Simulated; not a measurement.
# MnF6Cs2La, a composed functional: a self-consistent calculation at fixed positions

Program: an electronic-structure code (development build), plane waves with its own PAW datasets. The cell is a crystal's, with a point defect. It was generated, and needn't be a real material.

## Input

Lengths are in Å, energies in eV and positions fractional. Keys for the starting density, mixing and convergence are left out.

```yaml
crystal:
  lattice:
    - [-0.016862, 5.965313, 0.030603]
    - [6.059079, -0.016862, 0.067663]
    - [2.97151, 2.951793, -4.522901]
  atoms:
    - { symbol: Mn, position: [0.230799, 0.226078, 0.564581] }
    - { symbol: F, position: [0.779319, 0.776606, 0.448028] }
    - { symbol: F, position: [0.202438, 0.186539, 0.000864] }
    - { symbol: F, position: [0.211337, 0.794724, 0.009592] }
    - { symbol: F, position: [0.781044, 0.785418, 0.002743] }
    - { symbol: F, position: [0.793514, 0.228174, 0.991953] }
    - { symbol: Cs, position: [0.261841, 0.759675, 0.499641] }
    - { symbol: Cs, position: [0.742101, 0.23973, 0.525613] }
    - { symbol: F, position: [0.013161, 0.002153, 0.00842] }
    - { symbol: La, position: [0.503256, 0.510869, 0.979073] }
kpoints:
  mp_grid: { grid: [4, 4, 4], shift: [0.0, 0.5, 0.5] }
magnetization:
  spin_polarized: false
scf:
  occupations: { method: fermi_dirac }
  lower_state_search: "off"
hamiltonian:
  pseudopotentials: { kind: paw }
  xc: { exchange: rpw86, correlation: pbe }
basis:
  ecutwfc: 420
```

## Result

- Free energy: -26566.9805 eV per cell, -2656.6981 eV per atom (its zero depends on the PAW datasets)
- Energy extrapolated to zero smearing: -26566.7705 eV per cell
- Valence electrons: 86
- k-points at the start of the run: 32
- Spin: not polarised

Electrons near each atom are the smooth valence density's integral over a sphere (radii in Å: Mn 1.40, F 0.96, Cs 1.40, La 1.40). The spheres may overlap, only waves up to 11 Å⁻¹ are summed, and the values aren't ionic charges.

| Atom | Electrons |
|---|---|
| Mn 1 | 14.32 |
| F 2 | 6.67 |
| F 3 | 6.72 |
| F 4 | 6.72 |
| F 5 | 6.66 |
| F 6 | 6.69 |
| Cs 7 | 6.71 |
| Cs 8 | 6.72 |
| F 9 | 6.71 |
| La 10 | 8.27 |

Long-wave Fourier components of the smooth valence density, as its integral over the cell times exp(-iG·r), in electrons:

| h k l | d, Å | Re | Im |
|---|---|---|---|
| 0 1 0 | 5.102 | 9.45 | -5.76 |
| 1 0 0 | 5.019 | 7.57 | -6.60 |
| 0 1 1 | 4.999 | 11.0 | 5.32 |
| 1 0 1 | 4.973 | 9.26 | 4.53 |
| 0 0 1 | 4.571 | 10.0 | 3.89 |
| 1 -1 0 | 4.263 | 22.2 | -1.52 |
| 1 1 1 | 4.238 | 22.9 | -3.98 |
| 1 1 0 | 3.143 | 2.27 | -4.06 |
| 1 -1 1 | 3.130 | 1.66 | 1.17 |
| 1 -1 -1 | 3.105 | 1.99 | -2.80 |
| 1 1 2 | 3.073 | 2.86 | 0.19 |
| 0 2 1 | 3.029 | 12.7 | -1.97 |
| 2 0 1 | 2.982 | 11.3 | -3.74 |
| 0 1 -1 | 2.747 | -1.95 | 4.88 |

This state isn't known to be the ground state.
